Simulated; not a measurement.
# Nd2Cr4H4, PBE +U: a self-consistent calculation at fixed positions

Program: an electronic-structure code (development build), plane waves with its own PAW datasets. The cell is a known structure type with other elements put in, at an estimated volume. It was generated, and needn't be a real material.

## Input

Lengths are in Å, energies in eV and positions fractional. Keys for the starting density, mixing and convergence are left out.

```yaml
crystal:
  lattice:
    - [5.73216334, 0.0, 0.0]
    - [0.0, 5.08385018, 0.0]
    - [0.0, 0.0, 3.48396274]
  atoms:
    - { symbol: Nd, position: [0.0, 0.0, 0.0], spin: 3.0 }
    - { symbol: Nd, position: [0.5, 0.5, 0.5], spin: 3.0 }
    - { symbol: Cr, position: [0.353, 0.243, 0.0], spin: 3.0 }
    - { symbol: Cr, position: [0.647, 0.757, 0.0], spin: 3.0 }
    - { symbol: Cr, position: [0.853, 0.257, 0.5], spin: 3.0 }
    - { symbol: Cr, position: [0.147, 0.743, 0.5], spin: 3.0 }
    - { symbol: H, position: [0.5219, 0.0415, 0.0], spin: 0.0 }
    - { symbol: H, position: [0.4781, 0.9585, 0.0], spin: 0.0 }
    - { symbol: H, position: [0.0219, 0.4585, 0.5], spin: 0.0 }
    - { symbol: H, position: [0.9781, 0.5415, 0.5], spin: 0.0 }
kpoints:
  mp_grid: { grid: [3, 4, 5], shift: [0.0, 0.5, 0.0] }
magnetization:
  spin_polarized: true
scf:
  occupations: { method: fermi_dirac }
hamiltonian:
  pseudopotentials: { kind: paw }
  xc: pbe
  hubbard:
    projectors: all-electron-ortho-atomic
    sites:
      - { species: Cr, l: d, u_eff: 3.56 }
      - { species: Nd, l: f, u_eff: 3.55 }
basis:
  ecutwfc: 420
```

## Result

- Free energy: -28197.2895 eV per cell, -2819.7289 eV per atom (its zero depends on the PAW datasets)
- Energy extrapolated to zero smearing: -28197.2089 eV per cell
- Valence electrons: 88
- k-points at the start of the run: 30 (the crystal's symmetry wasn't imposed)
- Spin: collinear
- Total spin moment of the cell: about 5.6 μB

Electrons near each atom are the smooth valence density's integral over a sphere (radii in Å: Nd 1.40, Cr 1.40, H 0.66). The spheres may overlap, only waves up to 11 Å⁻¹ are summed, and the values aren't ionic charges. The spin moments are the program's own, from other spheres that don't overlap.

| Atom | Electrons | Spin moment, μB |
|---|---|---|
| Nd 1 | 12.78 | -2.92 |
| Nd 2 | 12.78 | -2.92 |
| Cr 3 | 14.52 | 1.77 |
| Cr 4 | 14.52 | 1.77 |
| Cr 5 | 14.52 | 1.77 |
| Cr 6 | 14.52 | 1.77 |
| H 7 | 1.28 | 0.00 |
| H 8 | 1.28 | 0.00 |
| H 9 | 1.28 | 0.00 |
| H 10 | 1.28 | 0.00 |

Long-wave Fourier components of the smooth valence density, as its integral over the cell times exp(-iG·r), in electrons:

| h k l | d, Å | Re | Im |
|---|---|---|---|
| 1 1 0 | 3.804 | 13.2 | 0.00 |
| 1 -1 0 | 3.804 | 13.2 | 0.00 |
| 1 0 1 | 2.977 | -12.4 | 0.00 |
| 1 0 -1 | 2.977 | -12.4 | 0.00 |
| 0 1 1 | 2.874 | 16.5 | 0.00 |
| 0 1 -1 | 2.874 | 16.5 | 0.00 |
| 2 0 0 | 2.866 | 4.95 | 0.00 |
| 1 1 1 | 2.569 | -27.0 | 0.00 |
| 1 1 -1 | 2.569 | -27.0 | 0.00 |
| 1 -1 1 | 2.569 | 27.0 | 0.00 |
| 1 -1 -1 | 2.569 | 27.0 | 0.00 |
| 0 2 0 | 2.542 | -21.2 | 0.00 |
| 2 1 0 | 2.497 | 31.8 | 0.00 |
| 2 -1 0 | 2.497 | -31.8 | 0.00 |

This state isn't known to be the ground state. An open f shell has many self-consistent states, and a run often ends in a higher one.
